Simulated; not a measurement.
# Sn4Gd4Ni4, PBE: a self-consistent calculation at fixed positions

Program: an electronic-structure code (development build), plane waves with its own PAW datasets. The cell is a crystal's, with a point defect. It was generated, and needn't be a real material.

## Input

Lengths are in Å, energies in eV and positions fractional. Keys for the starting density, mixing and convergence are left out.

```yaml
crystal:
  lattice:
    - [7.149109, 0.006501, -0.034413]
    - [0.004024, 4.479656, -0.000832]
    - [-0.036534, -0.001427, 7.755629]
  atoms:
    - { symbol: Sn, position: [0.302293, 0.259099, 0.411125] }
    - { symbol: Sn, position: [0.182654, 0.746838, 0.91746] }
    - { symbol: Gd, position: [0.801908, 0.264054, 0.087432] }
    - { symbol: Sn, position: [0.699924, 0.754135, 0.591182] }
    - { symbol: Gd, position: [0.001967, 0.24189, 0.698009] }
    - { symbol: Gd, position: [0.49471, 0.735659, 0.191741] }
    - { symbol: Gd, position: [0.512435, 0.249349, 0.80137] }
    - { symbol: Sn, position: [0.006249, 0.772834, 0.294257] }
    - { symbol: Ni, position: [0.198271, 0.256155, 0.088555] }
    - { symbol: Ni, position: [0.305974, 0.755569, 0.584565] }
    - { symbol: Ni, position: [0.68418, 0.239084, 0.410746] }
    - { symbol: Ni, position: [0.803029, 0.731168, 0.903175] }
kpoints:
  mp_grid: { grid: [3, 4, 3], shift: [0.0, 0.0, 0.5] }
magnetization:
  spin_polarized: false
scf:
  occupations: { method: fermi_dirac }
  lower_state_search: "off"
hamiltonian:
  pseudopotentials: { kind: paw }
  xc: pbe
basis:
  ecutwfc: 420
```

## Result

- Free energy: -84761.1745 eV per cell, -7063.4312 eV per atom (its zero depends on the PAW datasets)
- Energy extrapolated to zero smearing: -84759.5452 eV per cell
- Valence electrons: 200
- k-points at the start of the run: 19
- Spin: not polarised

Electrons near each atom are the smooth valence density's integral over a sphere (radii in Å: Sn 1.40, Gd 1.40, Ni 1.38). The spheres may overlap, only waves up to 11 Å⁻¹ are summed, and the values aren't ionic charges.

| Atom | Electrons |
|---|---|
| Sn 1 | 12.44 |
| Sn 2 | 12.44 |
| Gd 3 | 16.16 |
| Sn 4 | 12.44 |
| Gd 5 | 15.91 |
| Gd 6 | 15.94 |
| Gd 7 | 15.94 |
| Sn 8 | 12.20 |
| Ni 9 | 17.61 |
| Ni 10 | 17.53 |
| Ni 11 | 17.58 |
| Ni 12 | 17.71 |

Long-wave Fourier components of the smooth valence density, as its integral over the cell times exp(-iG·r), in electrons:

| h k l | d, Å | Re | Im |
|---|---|---|---|
| 0 0 1 | 7.755 | 5.14 | 1.75 |
| 1 0 0 | 7.149 | -2.86 | 3.46 |
| 1 0 -1 | 5.282 | 18.0 | -0.31 |
| 1 0 1 | 5.232 | 13.4 | 6.89 |
| 0 1 0 | 4.480 | -1.57 | -6.21 |
| 0 1 -1 | 3.880 | 4.07 | -1.31 |
| 0 1 1 | 3.878 | -14.4 | -0.68 |
| 0 0 2 | 3.878 | 7.05 | -5.25 |
| 1 1 0 | 3.799 | 4.77 | -2.61 |
| 1 -1 0 | 3.793 | -1.94 | 1.00 |
| 2 0 0 | 3.574 | -30.0 | -2.69 |
| 1 0 -2 | 3.422 | 18.0 | 0.70 |
| 1 1 -1 | 3.419 | -14.0 | 1.74 |
| 1 -1 -1 | 3.414 | 9.57 | -3.14 |

This state isn't known to be the ground state.
